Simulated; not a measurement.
# O8B4Co2, a composed functional: a self-consistent calculation at fixed positions

Program: an electronic-structure code (development build), plane waves with its own PAW datasets. The cell is a known structure type with other elements put in, then strained and with its atoms displaced. It was generated, and needn't be a real material.

## Input

Lengths are in Å, energies in eV and positions fractional. Keys for the starting density, mixing and convergence are left out.

```yaml
crystal:
  lattice:
    - [4.728197, 2.760199, -0.030069]
    - [4.791646, -2.866421, -0.030425]
    - [1.459228, -0.016246, -4.327275]
  atoms:
    - { symbol: O, position: [0.502483, 0.745343, 0.026149] }
    - { symbol: O, position: [0.171398, 0.525965, 0.511046] }
    - { symbol: O, position: [0.486269, 0.189695, 0.996635] }
    - { symbol: O, position: [0.784047, 0.51842, 0.529036] }
    - { symbol: B, position: [0.937692, 0.68872, 0.367976] }
    - { symbol: B, position: [0.279554, 0.104043, 0.110192] }
    - { symbol: B, position: [0.099453, 0.300885, 0.645225] }
    - { symbol: B, position: [0.699991, 0.94589, 0.904778] }
    - { symbol: Co, position: [0.333582, 0.66549, 0.752219] }
    - { symbol: Co, position: [0.645697, 0.373807, 0.247793] }
    - { symbol: O, position: [0.968195, 0.76262, 0.013947] }
    - { symbol: O, position: [0.227808, 0.037994, 0.477084] }
    - { symbol: O, position: [0.063103, 0.198992, 0.991378] }
    - { symbol: O, position: [0.768043, 0.936134, 0.531717] }
kpoints:
  mp_grid: { grid: [4, 4, 4], shift: [0.0, 0.0, 0.0] }
magnetization:
  spin_polarized: false
scf:
  occupations: { method: tetrahedron }
  lower_state_search: "off"
hamiltonian:
  pseudopotentials: { kind: paw }
  xc: { exchange: r2scan, correlation: pbe }
basis:
  ecutwfc: 500
```

## Result

- Free energy: -15439.4868 eV per cell, -1102.8205 eV per atom (its zero depends on the PAW datasets)
- Valence electrons: 94
- k-points at the start of the run: 36
- Spin: not polarised

Electrons near each atom are the smooth valence density's integral over a sphere (radii in Å: O 0.95, B 1.15, Co 1.39). The spheres may overlap, only waves up to 11 Å⁻¹ are summed, and the values aren't ionic charges.

| Atom | Electrons |
|---|---|
| O 1 | 5.76 |
| O 2 | 6.12 |
| O 3 | 6.14 |
| O 4 | 5.89 |
| B 5 | 5.09 |
| B 6 | 5.51 |
| B 7 | 4.25 |
| B 8 | 4.37 |
| Co 9 | 16.72 |
| Co 10 | 16.42 |
| O 11 | 5.99 |
| O 12 | 5.85 |
| O 13 | 6.15 |
| O 14 | 5.86 |

Long-wave Fourier components of the smooth valence density, as its integral over the cell times exp(-iG·r), in electrons:

| h k l | d, Å | Re | Im |
|---|---|---|---|
| 0 1 0 | 4.816 | -12.2 | 4.70 |
| 1 0 0 | 4.725 | -9.40 | -2.27 |
| 1 1 0 | 4.500 | 14.8 | -2.13 |
| 0 0 1 | 4.318 | 0.92 | 0.60 |
| 1 1 1 | 3.793 | -0.76 | -0.98 |
| 0 1 1 | 3.536 | -12.8 | -0.07 |
| 1 0 1 | 3.499 | 12.3 | 0.64 |
| 0 1 -1 | 2.968 | 23.4 | -3.35 |
| 1 0 -1 | 2.947 | -24.6 | -3.51 |
| 1 -1 0 | 2.813 | -3.16 | -3.38 |
| 1 1 -1 | 2.706 | 4.42 | 0.13 |
| 1 2 0 | 2.671 | -20.4 | 4.32 |
| 1 2 1 | 2.639 | -21.3 | 6.73 |
| 2 1 0 | 2.624 | -17.2 | 1.09 |

This state isn't known to be the ground state.
